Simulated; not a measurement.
# La2Ni2Ag4, r2SCAN: a self-consistent calculation at fixed positions

Program: an electronic-structure code (development build), plane waves with its own PAW datasets. The cell is a known structure type with other elements put in, at an estimated volume. It was generated, and needn't be a real material.

## Input

Lengths are in Å, energies in eV and positions fractional. Keys for the starting density, mixing and convergence are left out.

```yaml
crystal:
  lattice:
    - [4.405775, 0.0, 0.0]
    - [2.202888, -5.369884, 0.0]
    - [0.0, 0.0, -8.714399]
  atoms:
    - { symbol: La, position: [0.44029, 0.11942, 0.75] }
    - { symbol: La, position: [0.55971, 0.88058, 0.25] }
    - { symbol: Ni, position: [0.72661, 0.54678, 0.75] }
    - { symbol: Ni, position: [0.27339, 0.45322, 0.25] }
    - { symbol: Ag, position: [0.1543, 0.6914, 0.9448] }
    - { symbol: Ag, position: [0.8457, 0.3086, 0.4448] }
    - { symbol: Ag, position: [0.8457, 0.3086, 0.0552] }
    - { symbol: Ag, position: [0.1543, 0.6914, 0.5552] }
kpoints:
  mp_grid: { grid: [5, 4, 2], shift: [0.5, 0.5, 0.5] }
magnetization:
  spin_polarized: false
scf:
  occupations: { method: fermi_dirac }
  lower_state_search: "off"
hamiltonian:
  pseudopotentials: { kind: paw }
  xc: r2scan
basis:
  ecutwfc: 500
```

## Result

- Free energy: -54635.3333 eV per cell, -6829.4167 eV per atom (its zero depends on the PAW datasets)
- Energy extrapolated to zero smearing: -54635.2614 eV per cell
- Valence electrons: 134
- k-points at the start of the run: 10
- Spin: not polarised

Electrons near each atom are the smooth valence density's integral over a sphere (radii in Å: La 1.40, Ni 1.38, Ag 1.40). The spheres may overlap, only waves up to 11 Å⁻¹ are summed, and the values aren't ionic charges.

| Atom | Electrons |
|---|---|
| La 1 | 8.07 |
| La 2 | 8.07 |
| Ni 3 | 17.29 |
| Ni 4 | 17.29 |
| Ag 5 | 17.95 |
| Ag 6 | 17.95 |
| Ag 7 | 17.95 |
| Ag 8 | 17.95 |

Long-wave Fourier components of the smooth valence density, as its integral over the cell times exp(-iG·r), in electrons:

| h k l | d, Å | Re | Im |
|---|---|---|---|
| 0 1 0 | 5.370 | -44.3 | 0.00 |
| 0 1 1 | 4.572 | -20.2 | 0.00 |
| 0 1 -1 | 4.572 | 20.2 | 0.00 |
| 0 0 2 | 4.357 | 3.60 | 0.00 |
| 1 1 0 | 4.076 | 18.7 | 0.00 |
| 1 0 0 | 4.076 | 18.7 | 0.00 |
| 1 1 1 | 3.692 | 9.44 | 0.00 |
| 1 1 -1 | 3.692 | -9.44 | 0.00 |
| 1 0 1 | 3.692 | -9.44 | 0.00 |
| 1 0 -1 | 3.692 | 9.44 | 0.00 |
| 0 1 2 | 3.384 | 5.54 | 0.00 |
| 0 1 -2 | 3.384 | 5.54 | 0.00 |
| 1 1 2 | 2.977 | 33.2 | 0.00 |
| 1 1 -2 | 2.977 | 33.2 | 0.00 |

This state isn't known to be the ground state.
